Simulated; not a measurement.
# In4S8Fe2, revPBE +U: a self-consistent calculation at fixed positions

Program: an electronic-structure code (development build), plane waves with its own PAW datasets. The cell is a known structure type with other elements put in, at an estimated volume. It was generated, and needn't be a real material.

## Input

Lengths are in Å, energies in eV and positions fractional. Keys for the starting density, mixing and convergence are left out.

```yaml
crystal:
  lattice:
    - [0.0, 5.32781125, 5.32781125]
    - [5.32781125, 0.0, 5.32781125]
    - [5.32781125, 5.32781125, 0.0]
  atoms:
    - { symbol: In, position: [0.625, 0.625, 0.625], spin: 0.0 }
    - { symbol: In, position: [0.125, 0.625, 0.625], spin: 0.0 }
    - { symbol: In, position: [0.625, 0.625, 0.125], spin: 0.0 }
    - { symbol: In, position: [0.625, 0.125, 0.625], spin: 0.0 }
    - { symbol: S, position: [0.38, 0.38, 0.38], spin: 0.0 }
    - { symbol: S, position: [0.39, 0.87, 0.87], spin: 0.0 }
    - { symbol: S, position: [0.38, 0.38, 0.86], spin: 0.0 }
    - { symbol: S, position: [0.87, 0.39, 0.87], spin: 0.0 }
    - { symbol: S, position: [0.86, 0.38, 0.38], spin: 0.0 }
    - { symbol: S, position: [0.87, 0.87, 0.87], spin: 0.0 }
    - { symbol: S, position: [0.38, 0.86, 0.38], spin: 0.0 }
    - { symbol: S, position: [0.87, 0.87, 0.39], spin: 0.0 }
    - { symbol: Fe, position: [0.0, 0.0, 0.0], spin: 4.0 }
    - { symbol: Fe, position: [0.25, 0.25, 0.25], spin: -4.0 }
kpoints:
  mp_grid: { grid: [3, 3, 3], shift: [0.0, 0.0, 0.0] }
magnetization:
  spin_polarized: true
scf:
  occupations: { method: fermi_dirac, width: 0.0586 }
hamiltonian:
  pseudopotentials: { kind: paw }
  xc: revpbe
  hubbard:
    projectors: all-electron-ortho-atomic
    sites: [{ species: Fe, l: d, u: 7.71, j: 0.9 }]
basis:
  ecutwfc: 420
```

## Result

- Free energy: -38622.7921 eV per cell, -2758.7709 eV per atom (its zero depends on the PAW datasets)
- Energy extrapolated to zero smearing: -38622.7921 eV per cell
- Valence electrons: 132
- k-points at the start of the run: 14 (the crystal's symmetry wasn't imposed)
- Spin: collinear
- Total spin moment of the cell: about 0.0 μB

Electrons near each atom are the smooth valence density's integral over a sphere (radii in Å: In 1.40, S 1.32, Fe 1.40). The spheres may overlap, only waves up to 11 Å⁻¹ are summed, and the values aren't ionic charges. The spin moments are the program's own, from other spheres that don't overlap.

| Atom | Electrons | Spin moment, μB |
|---|---|---|
| In 1 | 11.43 | 0.00 |
| In 2 | 11.43 | 0.00 |
| In 3 | 11.43 | 0.00 |
| In 4 | 11.43 | 0.00 |
| S 5 | 5.42 | -0.01 |
| S 6 | 5.42 | 0.01 |
| S 7 | 5.42 | -0.01 |
| S 8 | 5.42 | 0.01 |
| S 9 | 5.42 | -0.01 |
| S 10 | 5.42 | 0.01 |
| S 11 | 5.42 | -0.01 |
| S 12 | 5.42 | 0.01 |
| Fe 13 | 15.12 | 3.56 |
| Fe 14 | 15.12 | -3.56 |

Long-wave Fourier components of the smooth valence density, as its integral over the cell times exp(-iG·r), in electrons:

| h k l | d, Å | Re | Im |
|---|---|---|---|
| 0 0 1 | 6.152 | -2.57 | 2.57 |
| 0 1 0 | 6.152 | -2.57 | 2.57 |
| 1 0 0 | 6.152 | -2.57 | 2.57 |
| 1 1 1 | 6.152 | -2.57 | -2.57 |
| 0 1 -1 | 3.767 | 25.1 | 0.00 |
| 1 0 -1 | 3.767 | 25.1 | 0.00 |
| 1 1 2 | 3.767 | 25.0 | 0.00 |
| 1 -1 0 | 3.767 | 25.0 | 0.00 |
| 1 2 1 | 3.767 | 25.1 | 0.00 |
| 2 1 1 | 3.767 | 25.1 | 0.00 |
| 0 1 2 | 3.213 | 22.6 | 22.6 |
| 0 2 1 | 3.213 | 22.6 | 22.6 |
| 1 0 2 | 3.213 | 22.6 | 22.6 |
| 1 -1 1 | 3.213 | 22.6 | -22.6 |

This state isn't known to be the ground state.
